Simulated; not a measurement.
# CsCrF3, HSE06: a self-consistent calculation at fixed positions

Program: an electronic-structure code (development build), plane waves with its own PAW datasets. The cell is a known structure type with other elements put in, at an estimated volume. It was generated, and needn't be a real material.

## Input

Lengths are in Å, energies in eV and positions fractional. Keys for the starting density, mixing and convergence are left out.

```yaml
crystal:
  lattice:
    - [4.32592667, 0.0, 0.0]
    - [0.0, 4.32592667, 0.0]
    - [0.0, 0.0, 4.32592667]
  atoms:
    - { symbol: Cs, position: [0.0, 0.0, 0.0] }
    - { symbol: Cr, position: [0.5, 0.5, 0.5], spin: 3.0 }
    - { symbol: F, position: [0.0, 0.5, 0.5] }
    - { symbol: F, position: [0.5, 0.0, 0.5] }
    - { symbol: F, position: [0.5, 0.5, 0.0] }
kpoints:
  mp_grid: { grid: [4, 4, 4], shift: [0, 0, 0] }
magnetization:
  spin_polarized: true
scf:
  occupations: { method: gaussian, width: 0.2008 }
hamiltonian:
  pseudopotentials: { kind: paw }
  xc: hse06
basis:
  ecutwfc: 420
```

## Result

- Free energy: -11481.8772 eV per cell, -2296.3754 eV per atom (its zero depends on the PAW datasets)
- Energy extrapolated to zero smearing: -11481.8772 eV per cell
- Valence electrons: 44
- k-points at the start of the run: 10
- Spin: collinear
- Total spin moment of the cell: about 4.0 μB

Electrons near each atom are the smooth valence density's integral over a sphere (radii in Å: Cs 1.40, Cr 1.40, F 0.96). The spheres may overlap, only waves up to 11 Å⁻¹ are summed, and the values aren't ionic charges. The spin moments are the program's own, from other spheres that don't overlap.

| Atom | Electrons | Spin moment, μB |
|---|---|---|
| Cs 1 | 6.73 | 0.00 |
| Cr 2 | 12.93 | 3.34 |
| F 3 | 6.75 | 0.05 |
| F 4 | 6.75 | 0.05 |
| F 5 | 6.74 | 0.00 |

Long-wave Fourier components of the smooth valence density, as the integral over the cell of the density times exp(-iG·r), in electrons:

| h k l | d, Å | Re | Im |
|---|---|---|---|
| 0 0 1 | 4.326 | -12.4 | 0.00 |
| 0 1 0 | 4.326 | -12.3 | 0.00 |
| 1 0 0 | 4.326 | -12.3 | 0.00 |
| 0 1 1 | 3.059 | 6.99 | 0.00 |
| 0 1 -1 | 3.059 | 6.99 | 0.00 |
| 1 0 1 | 3.059 | 6.99 | 0.00 |
| 1 0 -1 | 3.059 | 6.99 | 0.00 |
| 1 1 0 | 3.059 | 6.88 | 0.00 |
| 1 -1 0 | 3.059 | 6.88 | 0.00 |
| 1 1 1 | 2.498 | 8.39 | 0.00 |
| 1 1 -1 | 2.498 | 8.39 | 0.00 |
| 1 -1 1 | 2.498 | 8.39 | 0.00 |
| 1 -1 -1 | 2.498 | 8.39 | 0.00 |
| 0 0 2 | 2.163 | 21.5 | 0.00 |

This state isn't known to be the ground state. A hybrid can settle in a wrong state on a partly filled d or f shell, so these values are doubtful.
